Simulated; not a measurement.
# Ge2Al2Sr3, a composed functional: a self-consistent calculation at fixed positions

Program: an electronic-structure code (development build), plane waves with its own PAW datasets. The cell is a known structure type with other elements put in, at an estimated volume. It was generated, and needn't be a real material.

## Input

Lengths are in Å, energies in eV and positions fractional. Keys for the starting density, mixing and convergence are left out.

```yaml
crystal:
  lattice:
    - [0.0, 0.0, 4.856235]
    - [4.096347, 0.0, 0.0]
    - [2.048174, 9.556969, -2.428117]
  atoms:
    - { symbol: Ge, position: [0.361, 0.639, 0.722] }
    - { symbol: Ge, position: [0.639, 0.361, 0.278] }
    - { symbol: Al, position: [0.434, 0.066, 0.868] }
    - { symbol: Al, position: [0.566, 0.934, 0.132] }
    - { symbol: Sr, position: [0.0, 0.5, 0.0] }
    - { symbol: Sr, position: [0.185, 0.815, 0.37] }
    - { symbol: Sr, position: [0.815, 0.185, 0.63] }
kpoints:
  mp_grid: { grid: [4, 5, 2], shift: [0.5, 0.5, 0.0] }
magnetization:
  spin_polarized: false
scf:
  occupations: { method: fermi_dirac }
  lower_state_search: "off"
hamiltonian:
  pseudopotentials: { kind: paw }
  xc: { exchange: r2scan, correlation: pbe }
basis:
  ecutwfc: 500
```

## Result

- Free energy: -20354.1607 eV per cell, -2907.7372 eV per atom (its zero depends on the PAW datasets)
- Energy extrapolated to zero smearing: -20354.1387 eV per cell
- Valence electrons: 64
- k-points at the start of the run: 20
- Spin: not polarised

Electrons near each atom are the smooth valence density's integral over a sphere (radii in Å: Ge 1.40, Al 1.40, Sr 1.40). The spheres may overlap, only waves up to 11 Å⁻¹ are summed, and the values aren't ionic charges.

| Atom | Electrons |
|---|---|
| Ge 1 | 13.11 |
| Ge 2 | 13.11 |
| Al 3 | 2.22 |
| Al 4 | 2.22 |
| Sr 5 | 8.07 |
| Sr 6 | 8.03 |
| Sr 7 | 8.03 |

Long-wave Fourier components of the smooth valence density, as its integral over the cell times exp(-iG·r), in electrons:

| h k l | d, Å | Re | Im |
|---|---|---|---|
| 0 0 1 | 9.557 | -4.47 | 0.00 |
| 0 0 2 | 4.779 | -16.8 | 0.00 |
| 1 0 0 | 4.707 | -5.88 | 0.00 |
| 1 0 -1 | 4.707 | -5.88 | 0.00 |
| 0 1 0 | 4.005 | -13.4 | 0.00 |
| 0 1 1 | 4.005 | -13.4 | 0.00 |
| 1 0 1 | 3.862 | 13.4 | 0.00 |
| 1 0 -2 | 3.862 | 13.4 | 0.00 |
| 0 1 -1 | 3.446 | 3.62 | 0.00 |
| 0 1 2 | 3.446 | 3.62 | 0.00 |
| 0 0 3 | 3.186 | 22.0 | 0.00 |
| 1 1 0 | 3.131 | 23.7 | 0.00 |
| 1 -1 -1 | 3.131 | 23.7 | 0.00 |
| 1 0 2 | 3.004 | 19.9 | 0.00 |

This state isn't known to be the ground state.
